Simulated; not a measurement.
# P2Sb2O8, r2SCAN: a self-consistent calculation at fixed positions

Program: an electronic-structure code (development build), plane waves with its own PAW datasets. The cell is a known structure type with other elements put in, at an estimated volume. It was generated, and needn't be a real material.

## Input

Lengths are in Å, energies in eV and positions fractional. Keys for the starting density, mixing and convergence are left out.

```yaml
crystal:
  lattice:
    - [2.718875, 4.036736, 0.0]
    - [2.718875, -4.036736, 0.0]
    - [0.0, 0.0, -7.127032]
  atoms:
    - { symbol: P, position: [0.358, 0.642, 0.75] }
    - { symbol: P, position: [0.642, 0.358, 0.25] }
    - { symbol: Sb, position: [0.0, 0.0, 0.0] }
    - { symbol: Sb, position: [0.0, 0.0, 0.5] }
    - { symbol: O, position: [0.706, 0.766, 0.75] }
    - { symbol: O, position: [0.294, 0.234, 0.25] }
    - { symbol: O, position: [0.766, 0.706, 0.25] }
    - { symbol: O, position: [0.234, 0.294, 0.75] }
    - { symbol: O, position: [0.246, 0.754, 0.93] }
    - { symbol: O, position: [0.754, 0.246, 0.43] }
    - { symbol: O, position: [0.754, 0.246, 0.07] }
    - { symbol: O, position: [0.246, 0.754, 0.57] }
kpoints:
  mp_grid: { grid: [4, 4, 3], shift: [0.5, 0.5, 0.0] }
magnetization:
  spin_polarized: false
scf:
  occupations: { method: fermi_dirac, width: 0.0679 }
  lower_state_search: "off"
hamiltonian:
  pseudopotentials: { kind: paw }
  xc: r2scan
basis:
  ecutwfc: 500
```

## Result

- Free energy: -19065.7070 eV per cell, -1588.8089 eV per atom (its zero depends on the PAW datasets)
- Energy extrapolated to zero smearing: -19065.7070 eV per cell
- Valence electrons: 88
- k-points at the start of the run: 12
- Spin: not polarised

Electrons near each atom are the smooth valence density's integral over a sphere (radii in Å: P 1.39, Sb 1.40, O 0.95). The spheres may overlap, only waves up to 11 Å⁻¹ are summed, and the values aren't ionic charges.

| Atom | Electrons |
|---|---|
| P 1 | 9.10 |
| P 2 | 9.10 |
| Sb 3 | 13.07 |
| Sb 4 | 13.07 |
| O 5 | 5.91 |
| O 6 | 5.91 |
| O 7 | 5.91 |
| O 8 | 5.91 |
| O 9 | 5.94 |
| O 10 | 5.94 |
| O 11 | 5.94 |
| O 12 | 5.94 |

Long-wave Fourier components of the smooth valence density, as the integral over the cell of the density times exp(-iG·r), in electrons:

| h k l | d, Å | Re | Im |
|---|---|---|---|
| 0 1 0 | 4.510 | 17.6 | 0.00 |
| 1 0 0 | 4.510 | 17.6 | 0.00 |
| 1 -1 0 | 4.037 | 18.4 | 0.00 |
| 0 1 1 | 3.811 | -12.5 | 0.00 |
| 0 1 -1 | 3.811 | 12.5 | 0.00 |
| 1 0 1 | 3.811 | 12.5 | 0.00 |
| 1 0 -1 | 3.811 | -12.5 | 0.00 |
| 0 0 2 | 3.563 | 8.56 | 0.00 |
| 1 -1 1 | 3.513 | -10.6 | 0.00 |
| 1 -1 -1 | 3.513 | 10.6 | 0.00 |
| 0 1 2 | 2.796 | 20.0 | 0.00 |
| 0 1 -2 | 2.796 | 20.0 | 0.00 |
| 1 0 2 | 2.796 | 20.0 | 0.00 |
| 1 0 -2 | 2.796 | 20.0 | 0.00 |

This state isn't known to be the ground state.
